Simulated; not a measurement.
# KTbSe2, r2SCAN: a self-consistent calculation at fixed positions

Program: an electronic-structure code (development build), plane waves with its own PAW datasets. The cell is a known structure type with other elements put in, at an estimated volume. It was generated, and needn't be a real material.

## Input

Lengths are in Å, energies in eV and positions fractional. Keys for the starting density, mixing and convergence are left out.

```yaml
crystal:
  lattice:
    - [4.123783, 0.0, 0.0]
    - [-2.061891, 3.571306, 0.0]
    - [-2.061891, 1.190435, 7.423684]
  atoms:
    - { symbol: K, position: [0.0, 0.0, 0.0] }
    - { symbol: Tb, position: [0.5, 0.5, 0.5] }
    - { symbol: Se, position: [0.23463, 0.76537, 0.70389] }
    - { symbol: Se, position: [0.76537, 0.23463, 0.29611] }
kpoints:
  mp_grid: { grid: [5, 5, 3], shift: [0.0, 0.0, 0.0] }
magnetization:
  spin_polarized: false
scf:
  occupations: { method: fermi_dirac, width: 0.0102 }
  lower_state_search: standard
hamiltonian:
  pseudopotentials: { kind: paw }
  xc: r2scan
basis:
  ecutwfc: 500
```

## Result

- Free energy: -22457.8396 eV per cell, -5614.4599 eV per atom (its zero depends on the PAW datasets)
- Energy extrapolated to zero smearing: -22457.8396 eV per cell
- Valence electrons: 60
- k-points at the start of the run: 24
- Spin: not polarised

Electrons near each atom are the smooth valence density's integral over a sphere (radii in Å: K 1.40, Tb 1.40, Se 1.40). The spheres may overlap, only waves up to 11 Å⁻¹ are summed, and the values aren't ionic charges.

| Atom | Electrons |
|---|---|
| K 1 | 7.91 |
| Tb 2 | 16.76 |
| Se 3 | 15.20 |
| Se 4 | 15.20 |

Long-wave Fourier components of the smooth valence density, as its integral over the cell times exp(-iG·r), in electrons:

| h k l | d, Å | Re | Im |
|---|---|---|---|
| 0 0 1 | 7.424 | -17.7 | 0.00 |
| 0 0 2 | 3.712 | -1.54 | 0.00 |
| 1 0 0 | 3.526 | -4.77 | 0.00 |
| 1 -1 -1 | 3.526 | -4.75 | 0.00 |
| 0 1 0 | 3.526 | -4.77 | 0.00 |
| 1 0 -1 | 3.401 | -5.06 | 0.00 |
| 0 1 1 | 3.401 | -5.06 | 0.00 |
| 1 -1 0 | 3.401 | -5.05 | 0.00 |
| 1 0 1 | 3.006 | 37.0 | 0.00 |
| 1 -1 -2 | 3.006 | 37.0 | 0.00 |
| 0 1 -1 | 3.006 | 37.0 | 0.00 |
| 0 1 2 | 2.786 | 3.48 | 0.00 |
| 1 0 -2 | 2.786 | 3.48 | 0.00 |
| 1 -1 1 | 2.786 | 3.49 | 0.00 |

This state isn't known to be the ground state.
